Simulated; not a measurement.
# Sb2I6, PBE: a self-consistent calculation at fixed positions

Program: an electronic-structure code (development build), plane waves with its own PAW datasets. The cell is strained, with displaced atoms. It was generated, and needn't be a real material.

## Input

Lengths are in Å, energies in eV and positions fractional. Keys for the starting density, mixing and convergence are left out.

```yaml
crystal:
  lattice:
    - [3.582528, 6.157652, 0.048211]
    - [-3.805449, 6.286356, -0.016228]
    - [0.134324, -4.130804, 6.739504]
  atoms:
    - { symbol: Sb, position: [0.155219, 0.187288, 0.531268] }
    - { symbol: Sb, position: [0.849673, 0.810225, 0.465842] }
    - { symbol: I, position: [0.403185, 0.092706, 0.230162] }
    - { symbol: I, position: [0.725007, 0.420798, 0.231787] }
    - { symbol: I, position: [0.085815, 0.754419, 0.229926] }
    - { symbol: I, position: [0.555322, 0.897456, 0.768858] }
    - { symbol: I, position: [0.270609, 0.596734, 0.812817] }
    - { symbol: I, position: [0.958531, 0.230992, 0.782619] }
kpoints:
  mp_grid: { grid: [3, 3, 3], shift: [0.5, 0.0, 0.0] }
magnetization:
  spin_polarized: false
scf:
  occupations: { method: fermi_dirac }
  lower_state_search: "off"
hamiltonian:
  pseudopotentials: { kind: paw }
  xc: pbe
basis:
  ecutwfc: 420
```

## Result

- Free energy: -58048.2276 eV per cell, -7256.0285 eV per atom (its zero depends on the PAW datasets)
- Energy extrapolated to zero smearing: -58048.2273 eV per cell
- Valence electrons: 132
- k-points at the start of the run: 14
- Spin: not polarised

Electrons near each atom are the smooth valence density's integral over a sphere (radii in Å: Sb 1.40, I 1.40). The spheres may overlap, only waves up to 11 Å⁻¹ are summed, and the values aren't ionic charges.

| Atom | Electrons |
|---|---|
| Sb 1 | 12.85 |
| Sb 2 | 12.81 |
| I 3 | 15.04 |
| I 4 | 15.05 |
| I 5 | 15.07 |
| I 6 | 15.04 |
| I 7 | 15.03 |
| I 8 | 15.11 |

Long-wave Fourier components of the smooth valence density, as its integral over the cell times exp(-iG·r), in electrons:

| h k l | d, Å | Re | Im |
|---|---|---|---|
| 0 0 1 | 6.749 | -9.46 | -1.38 |
| 0 1 0 | 6.124 | 10.8 | 2.30 |
| 1 0 0 | 6.005 | 11.1 | -7.40 |
| 1 1 -1 | 5.936 | 4.60 | 2.57 |
| 0 1 -1 | 5.471 | -13.6 | -1.09 |
| 1 1 0 | 5.312 | -9.90 | -6.34 |
| 1 0 -1 | 5.278 | -20.4 | -4.07 |
| 1 0 1 | 3.969 | -5.14 | -3.63 |
| 0 1 1 | 3.958 | -8.32 | 3.13 |
| 1 1 -2 | 3.915 | -2.85 | 2.79 |
| 1 -1 0 | 3.692 | -7.81 | -0.82 |
| 1 2 -1 | 3.671 | -25.6 | -3.96 |
| 2 1 -1 | 3.562 | -9.64 | -1.19 |
| 0 1 -2 | 3.449 | 12.2 | 3.43 |

This state isn't known to be the ground state.
